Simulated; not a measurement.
# Ba2ReS6Mg, PBE: a self-consistent calculation at fixed positions

Program: an electronic-structure code (development build), plane waves with its own PAW datasets. The cell is a known structure type with other elements put in, then strained and with its atoms displaced. It was generated, and needn't be a real material.

## Input

Lengths are in Å, energies in eV and positions fractional. Keys for the starting density, mixing and convergence are left out.

```yaml
crystal:
  lattice:
    - [0.015866, 4.548165, 4.581811]
    - [4.752514, -0.036822, 4.634498]
    - [4.820968, 4.669307, -0.105276]
  atoms:
    - { symbol: Ba, position: [0.291125, 0.25916, 0.217696] }
    - { symbol: Ba, position: [0.793857, 0.717716, 0.718256] }
    - { symbol: Re, position: [0.043209, 0.965029, 0.982656] }
    - { symbol: S, position: [0.765867, 0.267315, 0.24461] }
    - { symbol: S, position: [0.294664, 0.759962, 0.164286] }
    - { symbol: S, position: [0.2434, 0.740193, 0.726433] }
    - { symbol: S, position: [0.779307, 0.234849, 0.686444] }
    - { symbol: S, position: [0.225599, 0.267821, 0.77187] }
    - { symbol: S, position: [0.737315, 0.762715, 0.265978] }
    - { symbol: Mg, position: [0.495705, 0.52208, 0.508561] }
kpoints:
  mp_grid: { grid: [4, 4, 3], shift: [0.5, 0.0, 0.5] }
magnetization:
  spin_polarized: false
scf:
  occupations: { method: fermi_dirac }
  lower_state_search: "off"
hamiltonian:
  pseudopotentials: { kind: paw }
  xc: pbe
basis:
  ecutwfc: 420
```

## Result

- Free energy: -30111.4771 eV per cell, -3011.1477 eV per atom (its zero depends on the PAW datasets)
- Energy extrapolated to zero smearing: -30111.3876 eV per cell
- Valence electrons: 81
- k-points at the start of the run: 24
- Spin: not polarised

Electrons near each atom are the smooth valence density's integral over a sphere (radii in Å: Ba 1.40, Re 1.40, S 1.32, Mg 1.40). The spheres may overlap, only waves up to 11 Å⁻¹ are summed, and the values aren't ionic charges.

| Atom | Electrons |
|---|---|
| Ba 1 | 7.37 |
| Ba 2 | 7.41 |
| Re 3 | 14.01 |
| S 4 | 5.30 |
| S 5 | 5.83 |
| S 6 | 5.61 |
| S 7 | 5.41 |
| S 8 | 5.50 |
| S 9 | 5.47 |
| Mg 10 | 9.90 |

Long-wave Fourier components of the smooth valence density, as its integral over the cell times exp(-iG·r), in electrons:

| h k l | d, Å | Re | Im |
|---|---|---|---|
| 0 0 1 | 5.527 | 3.66 | 2.12 |
| 0 1 0 | 5.422 | 1.23 | 3.62 |
| 1 1 1 | 5.362 | 2.65 | 1.99 |
| 1 0 0 | 5.337 | 3.67 | -3.19 |
| 0 1 1 | 4.778 | 14.9 | 0.37 |
| 1 1 0 | 4.659 | 16.0 | -1.63 |
| 1 0 1 | 4.625 | 16.2 | -2.83 |
| 1 0 -1 | 3.353 | 15.5 | -11.2 |
| 1 1 2 | 3.353 | 19.5 | -4.87 |
| 0 1 -1 | 3.339 | 18.7 | 1.24 |
| 1 2 1 | 3.318 | 17.3 | 3.58 |
| 1 -1 0 | 3.294 | 16.4 | -2.87 |
| 2 1 1 | 3.228 | 17.0 | -5.15 |
| 0 1 2 | 2.898 | 2.53 | 5.80 |

This state isn't known to be the ground state.
